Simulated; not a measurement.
# CH2Cl2, r2SCAN: a self-consistent calculation at fixed positions

Program: an electronic-structure code (development build), plane waves with its own PAW datasets. The system is an isolated atom, molecule or cluster in a periodic box.

## Input

Lengths are in Å, energies in eV and positions fractional. Keys for the starting density, mixing and convergence are left out.

```yaml
crystal:
  lattice:
    - [9.99481, 0.0, 0.0]
    - [0.0, 10.184068, 0.0]
    - [0.0, 0.0, 9.956249]
  atoms:
    - { symbol: C, position: [0.466078966, 0.505108464, 0.50718975] }
    - { symbol: H, position: [0.427075827, 0.462887585, 0.599443172] }
    - { symbol: H, position: [0.399011422, 0.567552888, 0.453321126] }
    - { symbol: Cl, position: [0.600988578, 0.608403705, 0.569908756] }
    - { symbol: Cl, position: [0.520175386, 0.391596295, 0.400556828] }
kpoints:
  mp_grid: { grid: [1, 1, 1], shift: [0.0, 0.0, 0.0] }
magnetization:
  spin_polarized: false
scf:
  occupations: { method: fixed }
  lower_state_search: "off"
hamiltonian:
  pseudopotentials: { kind: paw }
  xc: r2scan
basis:
  ecutwfc: 500
```

## Result

- Free energy: -2451.7224 eV per cell, -490.3445 eV per atom (its zero depends on the PAW datasets)
- Valence electrons: 20
- k-points at the start of the run: 1
- Spin: not polarised

Electrons near each atom are the smooth valence density's integral over a sphere (radii in Å: C 1.06, H 0.66, Cl 1.28). The spheres may overlap, only waves up to 11 Å⁻¹ are summed, and the values aren't ionic charges.

| Atom | Electrons |
|---|---|
| C 1 | 4.52 |
| H 2 | 0.89 |
| H 3 | 0.91 |
| Cl 4 | 6.31 |
| Cl 5 | 6.50 |

Long-wave Fourier components of the smooth valence density, as its integral over the cell times exp(-iG·r), in electrons:

| h k l | d, Å | Re | Im |
|---|---|---|---|
| 0 1 0 | 10.184 | -15.8 | 0.32 |
| 1 0 0 | 9.995 | -17.1 | 3.11 |
| 0 0 1 | 9.956 | -16.7 | -0.60 |
| 1 1 0 | 7.133 | 11.8 | -1.49 |
| 1 -1 0 | 7.133 | 15.3 | -2.40 |
| 0 1 1 | 7.119 | 9.52 | -0.32 |
| 0 1 -1 | 7.119 | 17.0 | -1.01 |
| 1 0 1 | 7.054 | 13.3 | -1.42 |
| 1 0 -1 | 7.054 | 15.3 | -3.49 |
| 1 1 1 | 5.799 | -5.99 | -0.46 |
| 1 1 -1 | 5.799 | -13.9 | 3.38 |
| 1 -1 1 | 5.799 | -15.4 | 2.08 |
| 1 -1 -1 | 5.799 | -10.3 | 0.95 |
| 0 2 0 | 5.092 | 6.77 | -0.47 |

This state isn't known to be the ground state.
